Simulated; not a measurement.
# Ge6Mn10, a composed functional: a self-consistent calculation at fixed positions

Program: an electronic-structure code (development build), plane waves with its own PAW datasets. The cell is a known structure type with other elements put in, at an estimated volume. It was generated, and needn't be a real material.

## Input

Lengths are in Å, energies in eV and positions fractional. Keys for the starting density, mixing and convergence are left out.

```yaml
crystal:
  lattice:
    - [7.362551, 0.0, 0.0]
    - [-3.681275, 6.376156, 0.0]
    - [0.0, 0.0, 5.376343]
  atoms:
    - { symbol: Ge, position: [0.593, 0.0, 0.25] }
    - { symbol: Ge, position: [0.593, 0.593, 0.75] }
    - { symbol: Ge, position: [0.0, 0.593, 0.25] }
    - { symbol: Ge, position: [0.407, 0.0, 0.75] }
    - { symbol: Ge, position: [0.407, 0.407, 0.25] }
    - { symbol: Ge, position: [0.0, 0.407, 0.75] }
    - { symbol: Mn, position: [0.238, 0.0, 0.25] }
    - { symbol: Mn, position: [0.238, 0.238, 0.75] }
    - { symbol: Mn, position: [0.0, 0.238, 0.25] }
    - { symbol: Mn, position: [0.762, 0.0, 0.75] }
    - { symbol: Mn, position: [0.762, 0.762, 0.25] }
    - { symbol: Mn, position: [0.0, 0.762, 0.75] }
    - { symbol: Mn, position: [0.3333, 0.6667, 0.0] }
    - { symbol: Mn, position: [0.6666, 0.3333, 0.5] }
    - { symbol: Mn, position: [0.6667, 0.3333, 0.0] }
    - { symbol: Mn, position: [0.3334, 0.6667, 0.5] }
kpoints:
  mp_grid: { grid: [3, 3, 4], shift: [0.0, 0.0, 0.0] }
magnetization:
  spin_polarized: false
scf:
  occupations: { method: fermi_dirac }
  lower_state_search: "off"
hamiltonian:
  pseudopotentials: { kind: paw }
  xc: { exchange: slater, correlation: lda }
basis:
  ecutwfc: 420
```

## Result

- Free energy: -63696.8826 eV per cell, -3981.0552 eV per atom (its zero depends on the PAW datasets)
- Energy extrapolated to zero smearing: -63696.2371 eV per cell
- Valence electrons: 234
- k-points at the start of the run: 14
- Spin: not polarised

Electrons near each atom are the smooth valence density's integral over a sphere (radii in Å: Ge 1.40, Mn 1.40). The spheres may overlap, only waves up to 11 Å⁻¹ are summed, and the values aren't ionic charges.

| Atom | Electrons |
|---|---|
| Ge 1 | 13.05 |
| Ge 2 | 13.05 |
| Ge 3 | 13.05 |
| Ge 4 | 13.05 |
| Ge 5 | 13.05 |
| Ge 6 | 13.05 |
| Mn 7 | 14.18 |
| Mn 8 | 14.18 |
| Mn 9 | 14.18 |
| Mn 10 | 14.18 |
| Mn 11 | 14.18 |
| Mn 12 | 14.18 |
| Mn 13 | 14.56 |
| Mn 14 | 14.56 |
| Mn 15 | 14.56 |
| Mn 16 | 14.56 |

Long-wave Fourier components of the smooth valence density, as its integral over the cell times exp(-iG·r), in electrons:

| h k l | d, Å | Re | Im |
|---|---|---|---|
| 1 0 0 | 6.376 | -12.8 | 0.00 |
| 1 -1 0 | 6.376 | -12.8 | 0.00 |
| 0 1 0 | 6.376 | -12.8 | 0.00 |
| 2 -1 0 | 3.681 | -0.22 | 0.00 |
| 1 1 0 | 3.681 | -0.22 | 0.00 |
| 1 -2 0 | 3.681 | -0.22 | 0.00 |
| 2 0 0 | 3.188 | -7.00 | 0.00 |
| 2 -2 0 | 3.188 | -7.00 | 0.00 |
| 0 2 0 | 3.188 | -7.02 | 0.00 |
| 2 -1 1 | 3.038 | -0.81 | 0.00 |
| 2 -1 -1 | 3.038 | 0.81 | 0.00 |
| 1 1 1 | 3.038 | 0.81 | 0.00 |
| 1 1 -1 | 3.038 | -0.81 | 0.00 |
| 1 -2 1 | 3.038 | 0.81 | 0.00 |

This state isn't known to be the ground state.
